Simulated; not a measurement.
# Ge6Ce2, PBE +U: a self-consistent calculation at fixed positions

Program: an electronic-structure code (development build), plane waves with its own PAW datasets. The cell is a known structure type with other elements put in, at an estimated volume. It was generated, and needn't be a real material.

## Input

Lengths are in Å, energies in eV and positions fractional. Keys for the starting density, mixing and convergence are left out.

```yaml
crystal:
  lattice:
    - [4.35451892, 0.0, 4.41603604]
    - [0.0, 4.35451892, 0.0]
    - [4.35451892, 0.0, -4.41603604]
  atoms:
    - { symbol: Ge, position: [0.25, 0.5, 0.25], spin: 0.0 }
    - { symbol: Ge, position: [0.75, 0.5, 0.75], spin: 0.0 }
    - { symbol: Ge, position: [0.25, 0.5, 0.75], spin: 0.0 }
    - { symbol: Ge, position: [0.75, 0.5, 0.25], spin: 0.0 }
    - { symbol: Ge, position: [0.0, 0.0, 0.5], spin: 0.0 }
    - { symbol: Ge, position: [0.5, 0.0, 0.0], spin: 0.0 }
    - { symbol: Ce, position: [0.0, 0.0, 0.0], spin: 1.0 }
    - { symbol: Ce, position: [0.5, 0.0, 0.5], spin: -1.0 }
kpoints:
  mp_grid: { grid: [3, 4, 3], shift: [0.5, 0.5, 0.5] }
magnetization:
  spin_polarized: true
scf:
  occupations: { method: fermi_dirac, width: 0.0578 }
hamiltonian:
  pseudopotentials: { kind: paw }
  xc: pbe
  hubbard:
    projectors: all-electron-ortho-atomic
    sites: [{ species: Ce, l: f, u_eff: 5.34 }]
basis:
  ecutwfc: 420
```

## Result

- Free energy: -38922.5410 eV per cell, -4865.3176 eV per atom (its zero depends on the PAW datasets)
- Energy extrapolated to zero smearing: -38922.5034 eV per cell
- Valence electrons: 108
- k-points at the start of the run: 8
- Spin: collinear
- Total spin moment of the cell: about 0.0 μB

Electrons near each atom are the smooth valence density's integral over a sphere (radii in Å: Ge 1.40, Ce 1.40). The spheres may overlap, only waves up to 11 Å⁻¹ are summed, and the values aren't ionic charges. The spin moments are the program's own, from other spheres that don't overlap.

| Atom | Electrons | Spin moment, μB |
|---|---|---|
| Ge 1 | 12.83 | 0.00 |
| Ge 2 | 12.83 | 0.00 |
| Ge 3 | 12.81 | 0.00 |
| Ge 4 | 12.81 | 0.00 |
| Ge 5 | 12.81 | 0.00 |
| Ge 6 | 12.81 | 0.00 |
| Ce 7 | 9.47 | 0.98 |
| Ce 8 | 9.47 | -0.98 |

Long-wave Fourier components of the smooth valence density, as the integral over the cell of the density times exp(-iG·r), in electrons:

| h k l | d, Å | Re | Im |
|---|---|---|---|
| 1 0 -1 | 4.416 | -8.07 | 0.00 |
| 0 1 0 | 4.354 | -8.17 | 0.00 |
| 1 0 1 | 4.354 | -8.17 | 0.00 |
| 0 0 2 | 3.101 | -10.1 | 0.00 |
| 1 1 -1 | 3.101 | -10.1 | 0.00 |
| 1 -1 -1 | 3.101 | -10.1 | 0.00 |
| 2 0 0 | 3.101 | -10.1 | 0.00 |
| 1 1 1 | 3.079 | -10.1 | 0.00 |
| 1 -1 1 | 3.079 | -10.1 | 0.00 |
| 0 1 2 | 2.526 | 58.3 | 0.00 |
| 0 1 -2 | 2.526 | 58.3 | 0.00 |
| 2 1 0 | 2.526 | 58.3 | 0.00 |
| 2 -1 0 | 2.526 | 58.3 | 0.00 |
| 2 0 -2 | 2.208 | 51.4 | 0.00 |

This state isn't known to be the ground state. An open f shell has many self-consistent states, and a run often ends in a higher one.
